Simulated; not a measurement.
# Bi8Cr5Tl, r2SCAN: a self-consistent calculation at fixed positions

Program: an electronic-structure code (development build), plane waves with its own PAW datasets. The cell is a known structure type with other elements put in, at an estimated volume. It was generated, and needn't be a real material.

## Input

Lengths are in Å, energies in eV and positions fractional. Keys for the starting density, mixing and convergence are left out.

```yaml
crystal:
  lattice:
    - [0.0, 3.735557, 0.0]
    - [9.717209, -1.867779, 0.0]
    - [2.35829, 0.0, -8.989273]
  atoms:
    - { symbol: Bi, position: [0.9262, 0.8524, 0.6613] }
    - { symbol: Bi, position: [0.0738, 0.1476, 0.3387] }
    - { symbol: Cr, position: [0.7954, 0.5908, 0.8336] }
    - { symbol: Cr, position: [0.2046, 0.4092, 0.1664] }
    - { symbol: Bi, position: [0.6681, 0.3362, 0.007] }
    - { symbol: Bi, position: [0.3319, 0.6638, 0.993] }
    - { symbol: Cr, position: [0.1571, 0.3142, 0.5181] }
    - { symbol: Cr, position: [0.8429, 0.6858, 0.4819] }
    - { symbol: Bi, position: [0.585, 0.17, 0.6789] }
    - { symbol: Bi, position: [0.415, 0.83, 0.3211] }
    - { symbol: Bi, position: [0.2604, 0.5208, 0.6575] }
    - { symbol: Bi, position: [0.7396, 0.4792, 0.3425] }
    - { symbol: Cr, position: [0.5, 0.0, 0.5] }
    - { symbol: Tl, position: [0.0, 0.0, 0.0] }
kpoints:
  mp_grid: { grid: [5, 2, 2], shift: [0.0, 0.0, 0.0] }
magnetization:
  spin_polarized: false
scf:
  occupations: { method: fermi_dirac, width: 0.0402 }
  lower_state_search: "off"
hamiltonian:
  pseudopotentials: { kind: paw }
  xc: r2scan
basis:
  ecutwfc: 500
```

## Result

- Free energy: -127648.7011 eV per cell, -9117.7644 eV per atom (its zero depends on the PAW datasets)
- Energy extrapolated to zero smearing: -127648.6492 eV per cell
- Valence electrons: 203
- k-points at the start of the run: 12
- Spin: not polarised

Electrons near each atom are the smooth valence density's integral over a sphere (radii in Å: Bi 1.40, Cr 1.40, Tl 1.40). The spheres may overlap, only waves up to 11 Å⁻¹ are summed, and the values aren't ionic charges.

| Atom | Electrons |
|---|---|
| Bi 1 | 13.12 |
| Bi 2 | 13.12 |
| Cr 3 | 13.61 |
| Cr 4 | 13.61 |
| Bi 5 | 13.05 |
| Bi 6 | 13.05 |
| Cr 7 | 13.60 |
| Cr 8 | 13.60 |
| Bi 9 | 13.05 |
| Bi 10 | 13.05 |
| Bi 11 | 13.09 |
| Bi 12 | 13.09 |
| Cr 13 | 13.69 |
| Tl 14 | 11.18 |

Long-wave Fourier components of the smooth valence density, as its integral over the cell times exp(-iG·r), in electrons:

| h k l | d, Å | Re | Im |
|---|---|---|---|
| 0 1 0 | 9.399 | -19.4 | 0.00 |
| 0 0 1 | 8.989 | -28.6 | 0.00 |
| 0 1 1 | 7.519 | -25.9 | 0.00 |
| 0 1 -1 | 5.803 | -4.98 | 0.00 |
| 0 2 0 | 4.700 | 7.70 | 0.00 |
| 0 2 1 | 4.681 | 26.1 | 0.00 |
| 0 1 2 | 4.527 | -7.06 | 0.00 |
| 0 0 2 | 4.495 | 21.7 | 0.00 |
| 0 2 -1 | 3.789 | -14.2 | 0.00 |
| 0 2 2 | 3.760 | 14.0 | 0.00 |
| 0 1 -2 | 3.705 | 19.4 | 0.00 |
| 1 0 0 | 3.664 | 5.25 | 0.00 |
| 1 -1 0 | 3.664 | 5.24 | 0.00 |
| 1 0 1 | 3.453 | -14.8 | 0.00 |

This state isn't known to be the ground state.
